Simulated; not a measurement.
# Sb2SeMg2, PBE: a self-consistent calculation at fixed positions

Program: an electronic-structure code (development build), plane waves with its own PAW datasets. The cell is a known structure type with other elements put in, then strained and with its atoms displaced. It was generated, and needn't be a real material.

## Input

Lengths are in Å, energies in eV and positions fractional. Keys for the starting density, mixing and convergence are left out.

```yaml
crystal:
  lattice:
    - [4.613631, 0.001875, 0.000644]
    - [-2.305192, 3.991256, 0.000264]
    - [0.001044, 0.001096, 7.483835]
  atoms:
    - { symbol: Sb, position: [0.651385, 0.327073, 0.238405] }
    - { symbol: Sb, position: [0.337028, 0.645513, 0.751462] }
    - { symbol: Se, position: [0.988213, 0.988953, 0.008582] }
    - { symbol: Mg, position: [0.675736, 0.353069, 0.619309] }
    - { symbol: Mg, position: [0.356411, 0.696488, 0.373601] }
kpoints:
  mp_grid: { grid: [5, 5, 3], shift: [0.0, 0.0, 0.5] }
magnetization:
  spin_polarized: false
scf:
  occupations: { method: fermi_dirac }
  lower_state_search: "off"
hamiltonian:
  pseudopotentials: { kind: paw }
  xc: pbe
basis:
  ecutwfc: 420
```

## Result

- Free energy: -22285.4211 eV per cell, -4457.0842 eV per atom (its zero depends on the PAW datasets)
- Energy extrapolated to zero smearing: -22285.3676 eV per cell
- Valence electrons: 66
- k-points at the start of the run: 38
- Spin: not polarised

Electrons near each atom are the smooth valence density's integral over a sphere (radii in Å: Sb 1.40, Se 1.40, Mg 1.40). The spheres may overlap, only waves up to 11 Å⁻¹ are summed, and the values aren't ionic charges.

| Atom | Electrons |
|---|---|
| Sb 1 | 13.10 |
| Sb 2 | 13.10 |
| Se 3 | 14.65 |
| Mg 4 | 8.97 |
| Mg 5 | 8.97 |

Long-wave Fourier components of the smooth valence density, as its integral over the cell times exp(-iG·r), in electrons:

| h k l | d, Å | Re | Im |
|---|---|---|---|
| 0 0 1 | 7.484 | 2.76 | -1.04 |
| 1 0 0 | 3.996 | -7.81 | 1.34 |
| 1 -1 0 | 3.993 | -3.85 | 0.08 |
| 0 1 0 | 3.992 | -6.44 | 1.03 |
| 0 0 2 | 3.742 | -8.12 | -2.62 |
| 1 0 1 | 3.526 | 25.2 | 1.60 |
| 1 0 -1 | 3.525 | 9.26 | -0.38 |
| 1 -1 1 | 3.523 | 7.69 | 0.86 |
| 1 -1 -1 | 3.523 | 25.9 | -0.91 |
| 0 1 1 | 3.523 | 9.01 | -3.77 |
| 0 1 -1 | 3.522 | 24.2 | 3.13 |
| 1 0 2 | 2.732 | 31.3 | 0.01 |
| 1 0 -2 | 2.731 | 6.36 | 3.30 |
| 1 -1 2 | 2.731 | 3.56 | -2.16 |

This state isn't known to be the ground state.
